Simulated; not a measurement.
# TaC4N4, r2SCAN: a self-consistent calculation at fixed positions

Program: an electronic-structure code (development build), plane waves with its own PAW datasets. The system is an isolated atom, molecule or cluster in a periodic box.

## Input

Lengths are in Å, energies in eV and positions fractional. Keys for the starting density, mixing and convergence are left out.

```yaml
crystal:
  lattice:
    - [11.779306, 0.0, 0.0]
    - [0.0, 11.779306, 0.0]
    - [0.0, 0.0, 11.779306]
  atoms:
    - { symbol: Ta, position: [0.5, 0.5, 0.5], spin: 1.0 }
    - { symbol: C, position: [0.620876319, 0.620876319, 0.620876319] }
    - { symbol: "N", position: [0.677732498, 0.677732498, 0.677732498] }
    - { symbol: C, position: [0.620876319, 0.379123681, 0.379123681] }
    - { symbol: "N", position: [0.677732498, 0.322267502, 0.322267502] }
    - { symbol: C, position: [0.379123681, 0.620876319, 0.379123681] }
    - { symbol: "N", position: [0.322267502, 0.677732498, 0.322267502] }
    - { symbol: C, position: [0.379123681, 0.379123681, 0.620876319] }
    - { symbol: "N", position: [0.322267502, 0.322267502, 0.677732498] }
kpoints:
  mp_grid: { grid: [1, 1, 1], shift: [0.0, 0.0, 0.0] }
magnetization:
  spin_polarized: true
scf:
  occupations: { method: gaussian, width: 0.0791 }
hamiltonian:
  pseudopotentials: { kind: paw }
  xc: r2scan
basis:
  ecutwfc: 500
```

## Result

- Free energy: -12479.2252 eV per cell, -1386.5806 eV per atom (its zero depends on the PAW datasets)
- Energy extrapolated to zero smearing: -12479.2252 eV per cell
- Valence electrons: 49
- k-points at the start of the run: 1 (the crystal's symmetry wasn't imposed)
- Spin: collinear
- Total spin moment of the cell: about 1.0 μB

Electrons near each atom are the smooth valence density's integral over a sphere (radii in Å: Ta 1.40, C 1.06, N 1.02). The spheres may overlap, only waves up to 11 Å⁻¹ are summed, and the values aren't ionic charges. The spin moments are the program's own, from other spheres that don't overlap.

| Atom | Electrons | Spin moment, μB |
|---|---|---|
| Ta 1 | 10.46 | 0.66 |
| C 2 | 4.54 | -0.01 |
| N 3 | 5.19 | 0.01 |
| C 4 | 4.54 | -0.01 |
| N 5 | 5.19 | 0.01 |
| C 6 | 4.54 | -0.01 |
| N 7 | 5.19 | 0.01 |
| C 8 | 4.54 | -0.01 |
| N 9 | 5.19 | 0.01 |

Long-wave Fourier components of the smooth valence density, as its integral over the cell times exp(-iG·r), in electrons:

| h k l | d, Å | Re | Im |
|---|---|---|---|
| 0 0 1 | 11.779 | -31.6 | 0.00 |
| 0 1 0 | 11.779 | -31.5 | 0.00 |
| 1 0 0 | 11.779 | -31.5 | 0.00 |
| 0 1 1 | 8.329 | 22.6 | 0.00 |
| 0 1 -1 | 8.329 | 22.6 | 0.00 |
| 1 0 1 | 8.329 | 22.6 | 0.00 |
| 1 0 -1 | 8.329 | 22.6 | 0.00 |
| 1 1 0 | 8.329 | 22.6 | 0.00 |
| 1 -1 0 | 8.329 | 22.6 | 0.00 |
| 1 1 1 | 6.801 | -17.6 | -18.5 |
| 1 1 -1 | 6.801 | -17.6 | 18.5 |
| 1 -1 1 | 6.801 | -17.6 | 18.5 |
| 1 -1 -1 | 6.801 | -17.6 | -18.5 |
| 0 0 2 | 5.890 | -0.50 | 0.00 |

This state isn't known to be the ground state.
